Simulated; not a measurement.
# NaF, a composed functional: a self-consistent calculation at fixed positions

Program: an electronic-structure code (development build), plane waves with its own PAW datasets. The cell matches entry 9007457 of the Crystallography Open Database, at 1.046 times its volume per atom.

## Input

Lengths are in Å, energies in eV and positions fractional. Keys for the starting density, mixing and convergence are left out.

```yaml
crystal:
  lattice:
    - [0.0, 2.35227054, 2.35227054]
    - [2.35227054, 0.0, 2.35227054]
    - [2.35227054, 2.35227054, 0.0]
  atoms:
    - { symbol: Na, position: [0.0, 0.0, 0.0] }
    - { symbol: F, position: [0.5, 0.5, 0.5] }
kpoints:
  mp_grid: { grid: [7, 7, 7], shift: [0.0, 0.0, 0.0] }
magnetization:
  spin_polarized: false
scf:
  occupations: { method: fermi_dirac, width: 0.0125 }
  lower_state_search: "off"
hamiltonian:
  pseudopotentials: { kind: paw }
  xc: { exchange: r2scan, correlation: pbe }
basis:
  ecutwfc: 500
```

## Result

- Free energy: -2301.3536 eV per cell, -1150.6768 eV per atom (its zero depends on the PAW datasets)
- Energy extrapolated to zero smearing: -2301.3536 eV per cell
- Valence electrons: 16
- k-points at the start of the run: 20
- Spin: not polarised

Electrons near each atom are the smooth valence density's integral over a sphere (radii in Å: Na 1.40, F 0.96). The spheres may overlap, only waves up to 11 Å⁻¹ are summed, and the values aren't ionic charges.

| Atom | Electrons |
|---|---|
| Na 1 | 8.37 |
| F 2 | 6.76 |

Long-wave Fourier components of the smooth valence density, as its integral over the cell times exp(-iG·r), in electrons:

| h k l | d, Å | Re | Im |
|---|---|---|---|
| 0 0 1 | 2.716 | 1.13 | 0.00 |
| 0 1 0 | 2.716 | 1.13 | 0.00 |
| 1 0 0 | 2.716 | 1.13 | 0.00 |
| 1 1 1 | 2.716 | 1.13 | 0.00 |
| 0 1 1 | 2.352 | 10.7 | 0.00 |
| 1 0 1 | 2.352 | 10.7 | 0.00 |
| 1 1 0 | 2.352 | 10.7 | 0.00 |
| 0 1 -1 | 1.663 | 7.65 | 0.00 |
| 1 0 -1 | 1.663 | 7.65 | 0.00 |
| 1 1 2 | 1.663 | 7.65 | 0.00 |
| 1 -1 0 | 1.663 | 7.65 | 0.00 |
| 1 2 1 | 1.663 | 7.65 | 0.00 |
| 2 1 1 | 1.663 | 7.65 | 0.00 |
| 0 1 2 | 1.419 | 1.35 | 0.00 |

This state isn't known to be the ground state.
